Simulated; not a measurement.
# As2Cs2H4O8, r2SCAN: a self-consistent calculation at fixed positions

Program: an electronic-structure code (development build), plane waves with its own PAW datasets. The cell is strained, with displaced atoms. It was generated, and needn't be a real material.

## Input

Lengths are in Å, energies in eV and positions fractional. Keys for the starting density, mixing and convergence are left out.

```yaml
crystal:
  lattice:
    - [-0.010389, 5.627986, 4.030709]
    - [-0.026274, -5.634691, 4.040169]
    - [5.813003, 0.01159, -4.062263]
  atoms:
    - { symbol: As, position: [0.997885, 0.004816, 0.987242] }
    - { symbol: As, position: [0.75114, 0.243846, 0.492762] }
    - { symbol: Cs, position: [0.491578, 0.493386, 0.996428] }
    - { symbol: Cs, position: [0.227739, 0.728483, 0.493192] }
    - { symbol: H, position: [0.01524, 0.655853, 0.93052] }
    - { symbol: H, position: [0.727093, 0.094262, 0.092115] }
    - { symbol: H, position: [0.832669, 0.982933, 0.582264] }
    - { symbol: H, position: [0.391699, 0.254861, 0.419816] }
    - { symbol: O, position: [0.224794, 0.279143, 0.235182] }
    - { symbol: O, position: [0.026915, 0.980924, 0.756226] }
    - { symbol: O, position: [0.734404, 0.291424, 0.266145] }
    - { symbol: O, position: [0.030629, 0.468733, 0.745079] }
    - { symbol: O, position: [0.029121, 0.790892, 0.061891] }
    - { symbol: O, position: [0.724301, 0.963967, 0.940927] }
    - { symbol: O, position: [0.714478, 0.972871, 0.451836] }
    - { symbol: O, position: [0.542333, 0.275711, 0.550087] }
kpoints:
  mp_grid: { grid: [3, 3, 3], shift: [0.0, 0.5, 0.0] }
magnetization:
  spin_polarized: false
scf:
  occupations: { method: methfessel_paxton, width: 0.0329 }
  lower_state_search: "off"
hamiltonian:
  pseudopotentials: { kind: paw }
  xc: r2scan
basis:
  ecutwfc: 500
```

## Result

- Free energy: -25715.1799 eV per cell, -1607.1987 eV per atom (its zero depends on the PAW datasets)
- Energy extrapolated to zero smearing: -25715.1799 eV per cell
- Valence electrons: 100
- k-points at the start of the run: 14
- Spin: not polarised

Electrons near each atom are the smooth valence density's integral over a sphere (radii in Å: As 1.40, Cs 1.40, H 0.66, O 0.95). The spheres may overlap, only waves up to 11 Å⁻¹ are summed, and the values aren't ionic charges.

| Atom | Electrons |
|---|---|
| As 1 | 16.16 |
| As 2 | 16.24 |
| Cs 3 | 6.68 |
| Cs 4 | 6.68 |
| H 5 | 0.93 |
| H 6 | 0.75 |
| H 7 | 1.07 |
| H 8 | 0.84 |
| O 9 | 5.69 |
| O 10 | 5.79 |
| O 11 | 5.74 |
| O 12 | 5.67 |
| O 13 | 5.87 |
| O 14 | 5.85 |
| O 15 | 5.96 |
| O 16 | 5.93 |

Long-wave Fourier components of the smooth valence density, as its integral over the cell times exp(-iG·r), in electrons:

| h k l | d, Å | Re | Im |
|---|---|---|---|
| 0 0 1 | 5.795 | -0.28 | 0.28 |
| 0 1 -1 | 5.735 | 16.9 | 14.5 |
| 1 0 -1 | 5.720 | 16.0 | -18.6 |
| 1 0 0 | 5.691 | 17.4 | 16.6 |
| 0 1 0 | 5.690 | 16.1 | -17.0 |
| 1 -1 0 | 5.631 | 0.08 | 1.66 |
| 1 -1 1 | 4.044 | 32.3 | 1.93 |
| 1 1 -1 | 4.035 | -0.05 | -1.60 |
| 1 -1 -1 | 4.033 | 34.9 | -1.54 |
| 0 1 -2 | 3.343 | 16.6 | -3.07 |
| 1 0 -2 | 3.337 | 2.79 | 16.8 |
| 1 1 -2 | 3.326 | 27.2 | 17.0 |
| 1 0 1 | 3.320 | 16.8 | -2.14 |
| 0 1 1 | 3.316 | 1.65 | 18.3 |

This state isn't known to be the ground state.
